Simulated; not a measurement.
# Ge2Cd2Ba, PBE: a self-consistent calculation at fixed positions

Program: an electronic-structure code (development build), plane waves with its own PAW datasets. The cell is strained, with displaced atoms. It was generated, and needn't be a real material.

## Input

Lengths are in Å, energies in eV and positions fractional. Keys for the starting density, mixing and convergence are left out.

```yaml
crystal:
  lattice:
    - [0.065109, 4.784707, -0.162247]
    - [4.569929, 0.065109, -0.095858]
    - [2.434729, 2.623294, -5.647686]
  atoms:
    - { symbol: Ge, position: [0.381156, 0.367299, 0.241226] }
    - { symbol: Ge, position: [0.623871, 0.609517, 0.778395] }
    - { symbol: Cd, position: [0.755612, 0.238993, 0.498267] }
    - { symbol: Cd, position: [0.251864, 0.753409, 0.494435] }
    - { symbol: Ba, position: [0.977321, 0.980841, 0.024954] }
kpoints:
  mp_grid: { grid: [4, 4, 3], shift: [0.0, 0.0, 0.0] }
magnetization:
  spin_polarized: false
scf:
  occupations: { method: fermi_dirac, width: 0.1129 }
  lower_state_search: "off"
hamiltonian:
  pseudopotentials: { kind: paw }
  xc: pbe
basis:
  ecutwfc: 420
```

## Result

- Free energy: -31049.9248 eV per cell, -6209.9850 eV per atom (its zero depends on the PAW datasets)
- Energy extrapolated to zero smearing: -31049.8907 eV per cell
- Valence electrons: 78
- k-points at the start of the run: 26
- Spin: not polarised

Electrons near each atom are the smooth valence density's integral over a sphere (radii in Å: Ge 1.40, Cd 1.40, Ba 1.40). The spheres may overlap, only waves up to 11 Å⁻¹ are summed, and the values aren't ionic charges.

| Atom | Electrons |
|---|---|
| Ge 1 | 13.02 |
| Ge 2 | 12.94 |
| Cd 3 | 18.84 |
| Cd 4 | 18.87 |
| Ba 5 | 7.40 |

Long-wave Fourier components of the smooth valence density, as its integral over the cell times exp(-iG·r), in electrons:

| h k l | d, Å | Re | Im |
|---|---|---|---|
| 0 0 1 | 5.505 | -25.3 | -2.06 |
| 1 0 1 | 4.495 | -12.8 | 1.30 |
| 0 1 1 | 4.280 | -13.1 | -0.46 |
| 1 0 0 | 4.274 | -10.7 | 1.06 |
| 0 1 0 | 4.158 | -9.55 | -0.51 |
| 1 1 1 | 3.343 | -4.28 | -0.33 |
| 1 -1 0 | 3.258 | -4.29 | -0.36 |
| 1 0 2 | 3.012 | 14.9 | -2.03 |
| 1 1 2 | 2.962 | 33.6 | 0.82 |
| 0 1 2 | 2.919 | 14.2 | -1.10 |
| 1 -1 1 | 2.826 | 30.9 | -1.37 |
| 1 0 -1 | 2.817 | 14.1 | 1.39 |
| 0 1 -1 | 2.805 | 12.5 | 2.30 |
| 1 -1 -1 | 2.782 | 30.4 | -1.34 |

This state isn't known to be the ground state.
